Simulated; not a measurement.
# B4Mo4Co4, r2SCAN: a self-consistent calculation at fixed positions

Program: an electronic-structure code (development build), plane waves with its own PAW datasets. The cell is strained, with displaced atoms. It was generated, and needn't be a real material.

## Input

Lengths are in Å, energies in eV and positions fractional. Keys for the starting density, mixing and convergence are left out.

```yaml
crystal:
  lattice:
    - [5.82334, -0.008859, 0.064657]
    - [-0.004994, 3.222798, 0.016534]
    - [0.074546, 0.033815, 6.611631]
  atoms:
    - { symbol: B, position: [0.789835, 0.237511, 0.577652] }
    - { symbol: B, position: [0.769428, 0.776019, 0.087778] }
    - { symbol: B, position: [0.253647, 0.264629, 0.925307] }
    - { symbol: B, position: [0.20335, 0.69671, 0.418206] }
    - { symbol: Mo, position: [0.002563, 0.284233, 0.190576] }
    - { symbol: Mo, position: [0.500438, 0.764748, 0.677497] }
    - { symbol: Mo, position: [0.525641, 0.190156, 0.321369] }
    - { symbol: Mo, position: [0.972254, 0.823606, 0.83983] }
    - { symbol: Co, position: [0.160369, 0.190736, 0.58174] }
    - { symbol: Co, position: [0.370669, 0.746742, 0.099669] }
    - { symbol: Co, position: [0.700781, 0.289244, 0.962371] }
    - { symbol: Co, position: [0.834574, 0.680292, 0.407693] }
kpoints:
  mp_grid: { grid: [3, 6, 3], shift: [0.5, 0.5, 0.5] }
magnetization:
  spin_polarized: false
scf:
  occupations: { method: cold, width: 0.0215 }
  lower_state_search: "off"
hamiltonian:
  pseudopotentials: { kind: paw }
  xc: r2scan
basis:
  ecutwfc: 500
```

## Result

- Free energy: -41021.6898 eV per cell, -3418.4741 eV per atom (its zero depends on the PAW datasets)
- Energy extrapolated to zero smearing: -41021.6897 eV per cell
- Valence electrons: 136
- k-points at the start of the run: 27
- Spin: not polarised

Electrons near each atom are the smooth valence density's integral over a sphere (radii in Å: B 1.15, Mo 1.40, Co 1.39). The spheres may overlap, only waves up to 11 Å⁻¹ are summed, and the values aren't ionic charges.

| Atom | Electrons |
|---|---|
| B 1 | 3.21 |
| B 2 | 3.80 |
| B 3 | 2.92 |
| B 4 | 3.13 |
| Mo 5 | 13.33 |
| Mo 6 | 12.69 |
| Mo 7 | 13.05 |
| Mo 8 | 13.17 |
| Co 9 | 17.67 |
| Co 10 | 17.48 |
| Co 11 | 18.03 |
| Co 12 | 18.15 |

Long-wave Fourier components of the smooth valence density, as the integral over the cell of the density times exp(-iG·r), in electrons:

| h k l | d, Å | Re | Im |
|---|---|---|---|
| 0 0 1 | 6.610 | 1.50 | -7.83 |
| 1 0 0 | 5.822 | 2.30 | 7.60 |
| 1 0 1 | 4.418 | -4.51 | 8.56 |
| 1 0 -1 | 4.321 | -11.4 | 1.92 |
| 0 0 2 | 3.305 | 11.3 | -4.09 |
| 0 1 0 | 3.223 | 1.22 | -0.15 |
| 2 0 0 | 2.911 | 1.77 | 5.08 |
| 0 1 1 | 2.909 | -3.39 | 6.91 |
| 1 0 2 | 2.902 | -29.7 | 13.4 |
| 0 1 -1 | 2.885 | -1.90 | -7.42 |
| 1 0 -2 | 2.847 | 31.2 | -2.79 |
| 1 -1 0 | 2.823 | -1.58 | -2.83 |
| 1 1 0 | 2.816 | -0.25 | -15.4 |
| 2 0 1 | 2.687 | 14.3 | 4.32 |

This state isn't known to be the ground state. Spin polarisation was switched off, and a magnetic state may lie much lower.
